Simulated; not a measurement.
# TiRb2Cl6, a composed functional: a self-consistent calculation at fixed positions

Program: an electronic-structure code (development build), plane waves with its own PAW datasets. The cell is strained, with displaced atoms. It was generated, and needn't be a real material.

## Input

Lengths are in Å, energies in eV and positions fractional. Keys for the starting density, mixing and convergence are left out.

```yaml
crystal:
  lattice:
    - [0.0113, 5.24025, 5.13918]
    - [5.105828, -0.007525, 5.158005]
    - [4.937105, 5.090352, 0.161198]
  atoms:
    - { symbol: Ti, position: [0.001478, 0.989836, 0.019059] }
    - { symbol: Rb, position: [0.254703, 0.242514, 0.257017] }
    - { symbol: Rb, position: [0.739954, 0.730099, 0.77295] }
    - { symbol: Cl, position: [0.742206, 0.243762, 0.258814] }
    - { symbol: Cl, position: [0.212245, 0.770388, 0.239818] }
    - { symbol: Cl, position: [0.22215, 0.771929, 0.756271] }
    - { symbol: Cl, position: [0.765516, 0.246621, 0.765061] }
    - { symbol: Cl, position: [0.218439, 0.239331, 0.760614] }
    - { symbol: Cl, position: [0.75645, 0.778192, 0.221072] }
kpoints:
  mp_grid: { grid: [3, 3, 3], shift: [0.0, 0.0, 0.0] }
magnetization:
  spin_polarized: false
scf:
  occupations: { method: fermi_dirac }
  lower_state_search: "off"
hamiltonian:
  pseudopotentials: { kind: paw }
  xc: { exchange: r2scan, correlation: pbe }
basis:
  ecutwfc: 500
```

## Result

- Free energy: -15580.2096 eV per cell, -1731.1344 eV per atom (its zero depends on the PAW datasets)
- Energy extrapolated to zero smearing: -15580.2095 eV per cell
- Valence electrons: 72
- k-points at the start of the run: 14
- Spin: not polarised

Electrons near each atom are the smooth valence density's integral over a sphere (radii in Å: Ti 1.40, Rb 1.40, Cl 1.28). The spheres may overlap, only waves up to 11 Å⁻¹ are summed, and the values aren't ionic charges.

| Atom | Electrons |
|---|---|
| Ti 1 | 10.86 |
| Rb 2 | 7.45 |
| Rb 3 | 7.45 |
| Cl 4 | 6.23 |
| Cl 5 | 6.29 |
| Cl 6 | 6.24 |
| Cl 7 | 6.24 |
| Cl 8 | 6.26 |
| Cl 9 | 6.26 |

Long-wave Fourier components of the smooth valence density, as its integral over the cell times exp(-iG·r), in electrons:

| h k l | d, Å | Re | Im |
|---|---|---|---|
| 0 1 0 | 5.945 | 12.9 | 0.26 |
| 1 1 1 | 5.932 | 14.2 | -0.42 |
| 1 0 0 | 5.910 | 13.5 | 0.36 |
| 0 0 1 | 5.684 | 12.8 | -1.04 |
| 1 0 1 | 5.166 | 7.86 | 1.44 |
| 1 1 0 | 5.064 | 8.03 | -0.20 |
| 0 1 1 | 5.012 | 7.60 | -0.09 |
| 2 1 1 | 3.669 | 10.3 | -1.20 |
| 1 -1 0 | 3.655 | 9.86 | -2.63 |
| 1 2 1 | 3.629 | 9.60 | 0.58 |
| 0 1 -1 | 3.566 | 9.38 | 4.54 |
| 1 1 2 | 3.541 | 9.29 | -0.75 |
| 1 0 -1 | 3.499 | 9.38 | 1.15 |
| 2 0 1 | 3.143 | 6.39 | -1.11 |

This state isn't known to be the ground state.
